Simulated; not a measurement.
# SeRb2Cl6, r2SCAN: a self-consistent calculation at fixed positions

Program: an electronic-structure code (development build), plane waves with its own PAW datasets. The cell is disordered. It was generated, and needn't be a real material.

## Input

Lengths are in Å, energies in eV and positions fractional. Keys for the starting density, mixing and convergence are left out.

```yaml
crystal:
  lattice:
    - [6.231098, 0.54616, 0.55078]
    - [0.45269, 6.477722, 0.911435]
    - [-0.231431, -0.091136, 6.597438]
  atoms:
    - { symbol: Se, position: [0.329807, 0.889271, 0.225043] }
    - { symbol: Rb, position: [0.860663, 0.666504, 0.350179] }
    - { symbol: Rb, position: [0.420649, 0.266898, 0.537857] }
    - { symbol: Cl, position: [0.047709, 0.928919, 0.918827] }
    - { symbol: Cl, position: [0.950205, 0.128922, 0.464683] }
    - { symbol: Cl, position: [0.679011, 0.844308, 0.823389] }
    - { symbol: Cl, position: [0.010234, 0.488219, 0.868471] }
    - { symbol: Cl, position: [0.301359, 0.769935, 0.6351] }
    - { symbol: Cl, position: [0.556707, 0.507744, 0.00667] }
kpoints:
  mp_grid: { grid: [3, 3, 3], shift: [0.0, 0.0, 0.5] }
magnetization:
  spin_polarized: false
scf:
  occupations: { method: fermi_dirac }
  lower_state_search: "off"
hamiltonian:
  pseudopotentials: { kind: paw }
  xc: r2scan
basis:
  ecutwfc: 500
```

## Result

- Free energy: -18539.5303 eV per cell, -2059.9478 eV per atom (its zero depends on the PAW datasets)
- Energy extrapolated to zero smearing: -18539.3707 eV per cell
- Valence electrons: 76
- k-points at the start of the run: 14
- Spin: not polarised

Electrons near each atom are the smooth valence density's integral over a sphere (radii in Å: Se 1.40, Rb 1.40, Cl 1.28). The spheres may overlap, only waves up to 11 Å⁻¹ are summed, and the values aren't ionic charges.

| Atom | Electrons |
|---|---|
| Se 1 | 14.50 |
| Rb 2 | 7.45 |
| Rb 3 | 7.45 |
| Cl 4 | 6.01 |
| Cl 5 | 6.13 |
| Cl 6 | 6.03 |
| Cl 7 | 6.05 |
| Cl 8 | 6.06 |
| Cl 9 | 6.03 |

Long-wave Fourier components of the smooth valence density, as the integral over the cell of the density times exp(-iG·r), in electrons:

| h k l | d, Å | Re | Im |
|---|---|---|---|
| 0 0 1 | 6.549 | -0.88 | -2.67 |
| 0 1 0 | 6.422 | 8.27 | 17.1 |
| 1 0 0 | 6.188 | -1.10 | -8.92 |
| 0 1 1 | 4.877 | 1.21 | 1.64 |
| 1 1 0 | 4.867 | 3.05 | -11.8 |
| 1 0 1 | 4.571 | -5.85 | 6.20 |
| 1 0 -1 | 4.428 | 6.00 | -1.70 |
| 0 1 -1 | 4.340 | -8.04 | 14.7 |
| 1 1 1 | 4.136 | -10.8 | -6.86 |
| 1 -1 0 | 4.135 | -3.50 | -9.07 |
| 1 1 -1 | 3.711 | 13.8 | -2.67 |
| 1 -1 -1 | 3.583 | 9.60 | -6.80 |
| 1 -1 1 | 3.415 | -8.81 | 6.77 |
| 0 0 2 | 3.274 | -1.75 | 6.29 |

This state isn't known to be the ground state.
